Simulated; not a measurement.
# In4Sb8Br4Se16, r2SCAN: a self-consistent calculation at fixed positions

Program: an electronic-structure code (development build), plane waves with its own PAW datasets. The cell is a crystal's, with a point defect. It was generated, and needn't be a real material.

## Input

Lengths are in Å, energies in eV and positions fractional. Keys for the starting density, mixing and convergence are left out.

```yaml
crystal:
  lattice:
    - [0.067801, 7.751002, -0.070863]
    - [10.220082, -1.849772, -0.06819]
    - [-4.616907, -1.884825, -10.027785]
  atoms:
    - { symbol: In, position: [0.898942, 0.104167, 0.432493] }
    - { symbol: In, position: [0.396245, 0.123736, 0.464055] }
    - { symbol: In, position: [0.60178, 0.878592, 0.546778] }
    - { symbol: In, position: [0.14344, 0.880649, 0.559595] }
    - { symbol: Sb, position: [0.608807, 0.326635, 0.23176] }
    - { symbol: Sb, position: [0.127921, 0.328814, 0.22694] }
    - { symbol: Sb, position: [0.880534, 0.692392, 0.789466] }
    - { symbol: Sb, position: [0.372663, 0.680911, 0.782654] }
    - { symbol: Sb, position: [0.183057, 0.696531, 0.100448] }
    - { symbol: Sb, position: [0.694982, 0.652711, 0.088593] }
    - { symbol: Br, position: [0.307614, 0.31527, 0.930041] }
    - { symbol: Sb, position: [0.780892, 0.304392, 0.905161] }
    - { symbol: Se, position: [0.910914, 0.067556, 0.656795] }
    - { symbol: Se, position: [0.432354, 0.08944, 0.662421] }
    - { symbol: Se, position: [0.563558, 0.941776, 0.3294] }
    - { symbol: Se, position: [0.04984, 0.912703, 0.350724] }
    - { symbol: Se, position: [0.395697, 0.512285, 0.153197] }
    - { symbol: Se, position: [0.899805, 0.476134, 0.119032] }
    - { symbol: Se, position: [0.132845, 0.518412, 0.882733] }
    - { symbol: Se, position: [0.588856, 0.494289, 0.873275] }
    - { symbol: Se, position: [0.336086, 0.152364, 0.228898] }
    - { symbol: Se, position: [0.802694, 0.150603, 0.193401] }
    - { symbol: Se, position: [0.172038, 0.842725, 0.790863] }
    - { symbol: Se, position: [0.697071, 0.860751, 0.761128] }
    - { symbol: Se, position: [0.013531, 0.172759, 0.959706] }
    - { symbol: Se, position: [0.544887, 0.180026, 0.969566] }
    - { symbol: Se, position: [0.461704, 0.839194, 0.036602] }
    - { symbol: Se, position: [0.950876, 0.850587, 0.032412] }
    - { symbol: Br, position: [0.736186, 0.322059, 0.542238] }
    - { symbol: Br, position: [0.218332, 0.321245, 0.539258] }
    - { symbol: Br, position: [0.785432, 0.675932, 0.466322] }
    - { symbol: Sb, position: [0.287636, 0.668865, 0.451831] }
kpoints:
  mp_grid: { grid: [3, 2, 2], shift: [0.0, 0.5, 0.5] }
magnetization:
  spin_polarized: false
scf:
  occupations: { method: fermi_dirac }
  lower_state_search: "off"
hamiltonian:
  pseudopotentials: { kind: paw }
  xc: r2scan
basis:
  ecutwfc: 500
```

## Result

- Free energy: -173263.9041 eV per cell, -5414.4970 eV per atom (its zero depends on the PAW datasets)
- Energy extrapolated to zero smearing: -173263.7637 eV per cell
- Valence electrons: 456
- k-points at the start of the run: 6
- Spin: not polarised

Electrons near each atom are the smooth valence density's integral over a sphere (radii in Å: In 1.40, Sb 1.40, Br 1.40, Se 1.40). The spheres may overlap, only waves up to 11 Å⁻¹ are summed, and the values aren't ionic charges.

| Atom | Electrons |
|---|---|
| In 1 | 11.47 |
| In 2 | 11.55 |
| In 3 | 11.61 |
| In 4 | 11.58 |
| Sb 5 | 13.07 |
| Sb 6 | 12.96 |
| Sb 7 | 13.13 |
| Sb 8 | 13.04 |
| Sb 9 | 13.07 |
| Sb 10 | 13.17 |
| Br 11 | 6.12 |
| Sb 12 | 13.35 |
| Se 13 | 15.10 |
| Se 14 | 15.28 |
| Se 15 | 15.11 |
| Se 16 | 15.22 |
| Se 17 | 15.00 |
| Se 18 | 15.33 |
| Se 19 | 15.16 |
| Se 20 | 15.30 |
| Se 21 | 15.13 |
| Se 22 | 15.06 |
| Se 23 | 15.22 |
| Se 24 | 15.15 |
| Se 25 | 15.00 |
| Se 26 | 15.13 |
| Se 27 | 15.01 |
| Se 28 | 15.02 |
| Br 29 | 6.11 |
| Br 30 | 6.14 |
| Br 31 | 6.12 |
| Sb 32 | 13.13 |

Long-wave Fourier components of the smooth valence density, as its integral over the cell times exp(-iG·r), in electrons:

| h k l | d, Å | Re | Im |
|---|---|---|---|
| 0 0 1 | 10.082 | 53.7 | -8.61 |
| 0 1 0 | 9.341 | 36.9 | 10.7 |
| 0 1 -1 | 8.904 | -30.3 | -11.7 |
| 1 0 0 | 7.402 | -5.63 | 2.60 |
| 1 0 -1 | 6.826 | 13.5 | 12.1 |
| 1 -1 0 | 6.674 | -17.2 | 3.55 |
| 0 1 1 | 5.776 | -106 | 4.13 |
| 1 -1 1 | 5.751 | -3.10 | -2.99 |
| 1 1 -1 | 5.635 | 9.26 | -8.45 |
| 0 1 -2 | 5.468 | 2.77 | 7.50 |
| 1 -1 -1 | 5.396 | -8.66 | -4.21 |
| 1 0 1 | 5.367 | -0.72 | 21.7 |
| 1 1 0 | 5.201 | 24.0 | 15.4 |
| 0 2 -1 | 5.109 | -25.5 | 5.54 |

This state isn't known to be the ground state.
